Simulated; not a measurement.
# O6Sr2C2, BLYP: a self-consistent calculation at fixed positions

Program: an electronic-structure code (development build), plane waves with its own PAW datasets. The cell is a known structure type with other elements put in, at an estimated volume. It was generated, and needn't be a real material.

## Input

Lengths are in Å, energies in eV and positions fractional. Keys for the starting density, mixing and convergence are left out.

```yaml
crystal:
  lattice:
    - [3.979447, 0.0, 0.0]
    - [0.0, 5.104652, 0.0]
    - [-1.722809, 0.0, 5.853618]
  atoms:
    - { symbol: O, position: [0.179, 0.012, 0.326] }
    - { symbol: O, position: [0.821, 0.512, 0.674] }
    - { symbol: O, position: [0.821, 0.988, 0.674] }
    - { symbol: O, position: [0.179, 0.488, 0.326] }
    - { symbol: O, position: [0.657, 0.25, 0.108] }
    - { symbol: O, position: [0.343, 0.75, 0.892] }
    - { symbol: Sr, position: [0.3382, 0.25, 0.6888] }
    - { symbol: Sr, position: [0.6618, 0.75, 0.3112] }
    - { symbol: C, position: [0.0704, 0.25, 0.1488] }
    - { symbol: C, position: [0.9296, 0.75, 0.8512] }
kpoints:
  mp_grid: { grid: [5, 4, 3], shift: [0.0, 0.5, 0.5] }
magnetization:
  spin_polarized: false
scf:
  occupations: { method: gaussian, width: 0.1398 }
  lower_state_search: "off"
hamiltonian:
  pseudopotentials: { kind: paw }
  xc: blyp
basis:
  ecutwfc: 420
```

## Result

- Free energy: -11026.9456 eV per cell, -1102.6946 eV per atom (its zero depends on the PAW datasets)
- Energy extrapolated to zero smearing: -11026.9185 eV per cell
- Valence electrons: 64
- k-points at the start of the run: 16
- Spin: not polarised

Electrons near each atom are the smooth valence density's integral over a sphere (radii in Å: O 0.95, Sr 1.40, C 1.06). The spheres may overlap, only waves up to 11 Å⁻¹ are summed, and the values aren't ionic charges.

| Atom | Electrons |
|---|---|
| O 1 | 5.64 |
| O 2 | 5.64 |
| O 3 | 5.64 |
| O 4 | 5.64 |
| O 5 | 5.55 |
| O 6 | 5.55 |
| Sr 7 | 8.25 |
| Sr 8 | 8.25 |
| C 9 | 3.65 |
| C 10 | 3.65 |

Long-wave Fourier components of the smooth valence density, as the integral over the cell of the density times exp(-iG·r), in electrons:

| h k l | d, Å | Re | Im |
|---|---|---|---|
| 0 0 1 | 5.854 | -3.57 | 0.00 |
| 0 1 1 | 3.847 | -0.46 | 0.00 |
| 0 1 -1 | 3.847 | 0.46 | 0.00 |
| 1 0 0 | 3.817 | 1.35 | 0.00 |
| 1 0 -1 | 3.713 | 0.03 | 0.00 |
| 1 1 0 | 3.057 | -3.70 | 0.00 |
| 1 -1 0 | 3.057 | 3.70 | 0.00 |
| 1 1 -1 | 3.003 | 13.3 | 0.00 |
| 1 -1 -1 | 3.003 | -13.3 | 0.00 |
| 0 0 2 | 2.927 | -16.0 | 0.00 |
| 1 0 1 | 2.850 | -7.00 | 0.00 |
| 1 0 -2 | 2.724 | -15.6 | 0.00 |
| 0 2 0 | 2.552 | -2.85 | 0.00 |
| 0 1 2 | 2.539 | -14.9 | 0.00 |

This state isn't known to be the ground state.
